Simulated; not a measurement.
# WSn3, revPBE +U with spin-orbit coupling: a self-consistent calculation at fixed positions

Program: an electronic-structure code (development build), plane waves with its own PAW datasets. The cell is a known structure type with other elements put in, at an estimated volume. It was generated, and needn't be a real material.

## Input

Lengths are in Å, energies in eV and positions fractional. Keys for the starting density, mixing and convergence are left out.

```yaml
crystal:
  lattice:
    - [4.445925, 0.0, 0.0]
    - [0.0, 4.445925, 0.0]
    - [0.0, 0.0, 4.445925]
  atoms:
    - { symbol: W, position: [0.0, 0.0, 0.0] }
    - { symbol: Sn, position: [0.0, 0.5, 0.5] }
    - { symbol: Sn, position: [0.5, 0.0, 0.5] }
    - { symbol: Sn, position: [0.5, 0.5, 0.0] }
kpoints:
  mp_grid: { grid: [4, 4, 4], shift: [0.0, 0.0, 0.0] }
magnetization:
  noncollinear: true
  spin_orbit: true
scf:
  occupations: { method: fermi_dirac, width: 0.1227 }
hamiltonian:
  pseudopotentials: { kind: paw_fr }
  xc: revpbe
  hubbard:
    projectors: all-electron-ortho-atomic
    sites: [{ species: W, l: d, u_eff: 2.72 }]
basis:
  ecutwfc: 420
```

## Result

- Free energy: -28509.3481 eV per cell, -7127.3370 eV per atom (its zero depends on the PAW datasets)
- Energy extrapolated to zero smearing: -28509.3015 eV per cell
- Valence electrons: 56
- k-points at the start of the run: 10
- Spin: spinor wavefunctions, with every site's spin moment under 0.01 μB

Electrons near each atom are the smooth valence density's integral over a sphere (radii in Å: W 1.40, Sn 1.40). The spheres may overlap, only waves up to 11 Å⁻¹ are summed, and the values aren't ionic charges.

| Atom | Electrons |
|---|---|
| W 1 | 12.16 |
| Sn 2 | 12.28 |
| Sn 3 | 12.28 |
| Sn 4 | 12.28 |

Eigenvalues of the Hubbard occupation matrices (spin and orbital together):

- W 1 5d: 0.31 0.31 0.32 0.32 0.32 0.32 0.80 0.80 0.80 0.80

Long-wave Fourier components of the smooth valence density, as its integral over the cell times exp(-iG·r), in electrons:

| h k l | d, Å | Re | Im |
|---|---|---|---|
| 0 0 1 | 4.446 | -0.34 | 0.00 |
| 0 1 0 | 4.446 | -0.34 | 0.00 |
| 1 0 0 | 4.446 | -0.34 | 0.00 |
| 0 1 1 | 3.144 | -0.80 | 0.00 |
| 0 1 -1 | 3.144 | -0.80 | 0.00 |
| 1 0 1 | 3.144 | -0.80 | 0.00 |
| 1 0 -1 | 3.144 | -0.80 | 0.00 |
| 1 1 0 | 3.144 | -0.80 | 0.00 |
| 1 -1 0 | 3.144 | -0.80 | 0.00 |
| 1 1 1 | 2.567 | 27.0 | 0.00 |
| 1 1 -1 | 2.567 | 27.0 | 0.00 |
| 1 -1 1 | 2.567 | 27.0 | 0.00 |
| 1 -1 -1 | 2.567 | 27.0 | 0.00 |
| 0 0 2 | 2.223 | 22.7 | 0.00 |

A later search on this cell and these settings reached a lower state, so the state above isn't the ground state.
